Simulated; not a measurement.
# Pt7Gd4Sn4, PBE: a self-consistent calculation at fixed positions

Program: an electronic-structure code (development build), plane waves with its own PAW datasets. The cell is a crystal's, with a point defect. It was generated, and needn't be a real material.

## Input

Lengths are in Å, energies in eV and positions fractional. Keys for the starting density, mixing and convergence are left out.

```yaml
crystal:
  lattice:
    - [7.053834, 4.06196, 0.073445]
    - [-2.345684, 4.052271, -0.027013]
    - [2.454566, 4.05273, 9.426908]
  atoms:
    - { symbol: Pt, position: [0.359893, 0.698158, 0.604751] }
    - { symbol: Pt, position: [0.876639, 0.269957, 0.560294] }
    - { symbol: Pt, position: [0.774281, 0.403736, 0.12066] }
    - { symbol: Pt, position: [0.218637, 0.50769, 0.917063] }
    - { symbol: Pt, position: [0.706454, 0.101047, 0.909667] }
    - { symbol: Pt, position: [0.142643, 0.80193, 0.399691] }
    - { symbol: Pt, position: [0.629968, 0.303409, 0.422744] }
    - { symbol: Gd, position: [0.021711, 0.289714, 0.276451] }
    - { symbol: Gd, position: [0.562825, 0.868951, 0.190734] }
    - { symbol: Gd, position: [0.422711, 0.119997, 0.772934] }
    - { symbol: Gd, position: [0.940432, 0.573135, 0.772973] }
    - { symbol: Sn, position: [0.940965, 0.012213, 0.000702] }
    - { symbol: Sn, position: [0.560888, 0.465342, 0.994325] }
    - { symbol: Sn, position: [0.233794, 0.254056, 0.52414] }
    - { symbol: Sn, position: [0.804309, 0.730408, 0.511574] }
kpoints:
  mp_grid: { grid: [3, 4, 2], shift: [0.5, 0.5, 0.0] }
magnetization:
  spin_polarized: false
scf:
  occupations: { method: fermi_dirac }
  lower_state_search: "off"
hamiltonian:
  pseudopotentials: { kind: paw }
  xc: pbe
basis:
  ecutwfc: 420
```

## Result

- Free energy: -149064.3655 eV per cell, -9937.6244 eV per atom (its zero depends on the PAW datasets)
- Energy extrapolated to zero smearing: -149062.6081 eV per cell
- Valence electrons: 254
- k-points at the start of the run: 12
- Spin: not polarised

Electrons near each atom are the smooth valence density's integral over a sphere (radii in Å: Pt 1.40, Gd 1.40, Sn 1.40). The spheres may overlap, only waves up to 11 Å⁻¹ are summed, and the values aren't ionic charges.

| Atom | Electrons |
|---|---|
| Pt 1 | 16.83 |
| Pt 2 | 17.28 |
| Pt 3 | 17.19 |
| Pt 4 | 16.86 |
| Pt 5 | 17.52 |
| Pt 6 | 17.02 |
| Pt 7 | 16.81 |
| Gd 8 | 15.91 |
| Gd 9 | 16.00 |
| Gd 10 | 15.81 |
| Gd 11 | 15.94 |
| Sn 12 | 12.51 |
| Sn 13 | 12.76 |
| Sn 14 | 12.22 |
| Sn 15 | 12.67 |

Long-wave Fourier components of the smooth valence density, as the integral over the cell of the density times exp(-iG·r), in electrons:

| h k l | d, Å | Re | Im |
|---|---|---|---|
| 0 0 1 | 9.402 | -8.29 | 9.02 |
| 1 0 1 | 7.519 | 4.99 | 16.0 |
| 1 0 0 | 7.421 | 8.90 | 24.9 |
| 1 0 2 | 5.010 | 18.1 | 25.1 |
| 1 0 -1 | 4.923 | -28.4 | 25.8 |
| 0 0 2 | 4.701 | 33.7 | 12.0 |
| 0 1 0 | 4.556 | -18.9 | -26.4 |
| 0 1 1 | 4.531 | -2.35 | -11.8 |
| 2 0 1 | 4.069 | -38.6 | -21.4 |
| 1 -1 0 | 4.062 | -37.2 | 6.76 |
| 1 1 1 | 4.055 | -31.0 | 2.97 |
| 0 1 -1 | 3.772 | 1.98 | -1.46 |
| 2 0 2 | 3.759 | 0.31 | -10.3 |
| 1 -1 1 | 3.755 | 8.97 | 8.03 |

This state isn't known to be the ground state. Spin polarisation was switched off, and a magnetic state may lie much lower.
